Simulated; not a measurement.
# Li8, PBE: a self-consistent calculation at fixed positions

Program: an electronic-structure code (development build), plane waves with its own PAW datasets. The cell is a slab in vacuum. It was generated, and needn't be a real material.

## Input

Lengths are in Å, energies in eV and positions fractional. Keys for the starting density, mixing and convergence are left out.

```yaml
crystal:
  lattice:
    - [2.529103, 0.0, 0.0]
    - [-1.284954, -2.206865, 0.0]
    - [0.0, 0.0, 32.55692259]
  atoms:
    - { symbol: Li, position: [0.54411, 0.641826, 0.26108119] }
    - { symbol: Li, position: [0.114992, 0.080801, 0.33394839] }
    - { symbol: Li, position: [0.653527, 0.515899, 0.39394297] }
    - { symbol: Li, position: [0.329481, 0.070023, 0.4613154] }
    - { symbol: Li, position: [0.854469, 0.65895, 0.52073482] }
    - { symbol: Li, position: [0.210808, 0.043942, 0.59461186] }
    - { symbol: Li, position: [0.586271, 0.470896, 0.66626352] }
    - { symbol: Li, position: [0.089345, 0.864771, 0.73891881] }
kpoints:
  mp_grid: { grid: [8, 8, 1], shift: [0.5, 0.5, 0.0] }
magnetization:
  spin_polarized: false
scf:
  occupations: { method: gaussian, width: 0.0718 }
  lower_state_search: "off"
hamiltonian:
  pseudopotentials: { kind: paw }
  xc: pbe
efield:
  axis: 3
  dipole_correction: true
basis:
  ecutwfc: 420
```

## Result

- Free energy: -1634.5597 eV per cell, -204.3200 eV per atom (its zero depends on the PAW datasets)
- Energy extrapolated to zero smearing: -1634.5540 eV per cell
- Valence electrons: 24
- k-points at the start of the run: 32
- Spin: not polarised

Electrons near each atom are the smooth valence density's integral over a sphere (radii in Å: Li 1.40). The spheres may overlap, only waves up to 11 Å⁻¹ are summed, and the values aren't ionic charges.

| Atom | Electrons |
|---|---|
| Li 1 | 2.73 |
| Li 2 | 2.92 |
| Li 3 | 2.96 |
| Li 4 | 2.96 |
| Li 5 | 2.92 |
| Li 6 | 2.81 |
| Li 7 | 2.82 |
| Li 8 | 2.73 |

Long-wave Fourier components of the smooth valence density, as its integral over the cell times exp(-iG·r), in electrons:

| h k l | d, Å | Re | Im |
|---|---|---|---|
| 0 0 1 | 32.557 | -14.1 | -0.50 |
| 0 0 2 | 16.279 | -1.47 | 0.75 |
| 0 0 3 | 10.852 | 3.91 | -0.64 |
| 0 0 4 | 8.139 | 1.91 | 0.27 |
| 0 0 5 | 6.511 | -2.22 | 0.08 |
| 0 0 6 | 5.426 | -1.31 | -0.16 |
| 0 0 7 | 4.651 | 0.03 | -0.12 |
| 0 0 8 | 4.070 | 3.23 | 0.58 |
| 0 0 9 | 3.617 | -1.27 | -0.89 |
| 0 0 10 | 3.256 | -2.26 | 0.77 |
| 0 0 11 | 2.960 | -0.28 | -0.12 |
| 0 0 12 | 2.713 | 4.87 | -0.94 |
| 0 0 13 | 2.504 | -1.63 | 2.14 |
| 0 0 14 | 2.325 | -7.38 | -3.15 |

This state isn't known to be the ground state.
